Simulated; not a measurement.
# S4Bi2, PBEsol: a self-consistent calculation at fixed positions

Program: an electronic-structure code (development build), plane waves with its own PAW datasets. The cell is a known structure type with other elements put in, at an estimated volume. It was generated, and needn't be a real material.

## Input

Lengths are in Å, energies in eV and positions fractional. Keys for the starting density, mixing and convergence are left out.

```yaml
crystal:
  lattice:
    - [1.801303, 3.119947, 0.0]
    - [-1.801303, 3.119947, 0.0]
    - [0.0, 0.0, 19.632902]
  atoms:
    - { symbol: S, position: [0.0, 0.0, 0.1648] }
    - { symbol: S, position: [0.0, 0.0, 0.3352] }
    - { symbol: S, position: [0.0, 0.0, 0.6648] }
    - { symbol: S, position: [0.0, 0.0, 0.8352] }
    - { symbol: Bi, position: [0.6667, 0.6666, 0.25] }
    - { symbol: Bi, position: [0.3333, 0.3334, 0.75] }
kpoints:
  mp_grid: { grid: [6, 6, 1], shift: [0.0, 0.0, 0.0] }
magnetization:
  spin_polarized: false
scf:
  occupations: { method: fermi_dirac, width: 0.0924 }
  lower_state_search: "off"
hamiltonian:
  pseudopotentials: { kind: paw }
  xc: pbesol
basis:
  ecutwfc: 420
```

## Result

- Free energy: -28022.3429 eV per cell, -4670.3905 eV per atom (its zero depends on the PAW datasets)
- Energy extrapolated to zero smearing: -28022.2796 eV per cell
- Valence electrons: 54
- k-points at the start of the run: 13
- Spin: not polarised

Electrons near each atom are the smooth valence density's integral over a sphere (radii in Å: S 1.32, Bi 1.40). The spheres may overlap, only waves up to 11 Å⁻¹ are summed, and the values aren't ionic charges.

| Atom | Electrons |
|---|---|
| S 1 | 5.22 |
| S 2 | 5.22 |
| S 3 | 5.22 |
| S 4 | 5.22 |
| Bi 5 | 12.85 |
| Bi 6 | 12.85 |

Long-wave Fourier components of the smooth valence density, as its integral over the cell times exp(-iG·r), in electrons:

| h k l | d, Å | Re | Im |
|---|---|---|---|
| 0 0 2 | 9.816 | -38.3 | 0.00 |
| 0 0 4 | 4.908 | 13.1 | 0.00 |
| 0 0 6 | 3.272 | -5.18 | 0.00 |
| 0 1 0 | 3.120 | 3.01 | 0.00 |
| 1 0 0 | 3.120 | 3.02 | 0.00 |
| 1 1 0 | 3.120 | 3.02 | 0.00 |
| 0 1 1 | 3.081 | 14.0 | 0.00 |
| 0 1 -1 | 3.081 | -14.0 | 0.00 |
| 1 0 1 | 3.081 | 14.0 | 0.00 |
| 1 0 -1 | 3.081 | -14.0 | 0.00 |
| 1 1 1 | 3.081 | -14.0 | 0.00 |
| 1 1 -1 | 3.081 | 14.0 | 0.00 |
| 0 1 2 | 2.973 | 2.70 | 0.00 |
| 0 1 -2 | 2.973 | 2.70 | 0.00 |

This state isn't known to be the ground state.
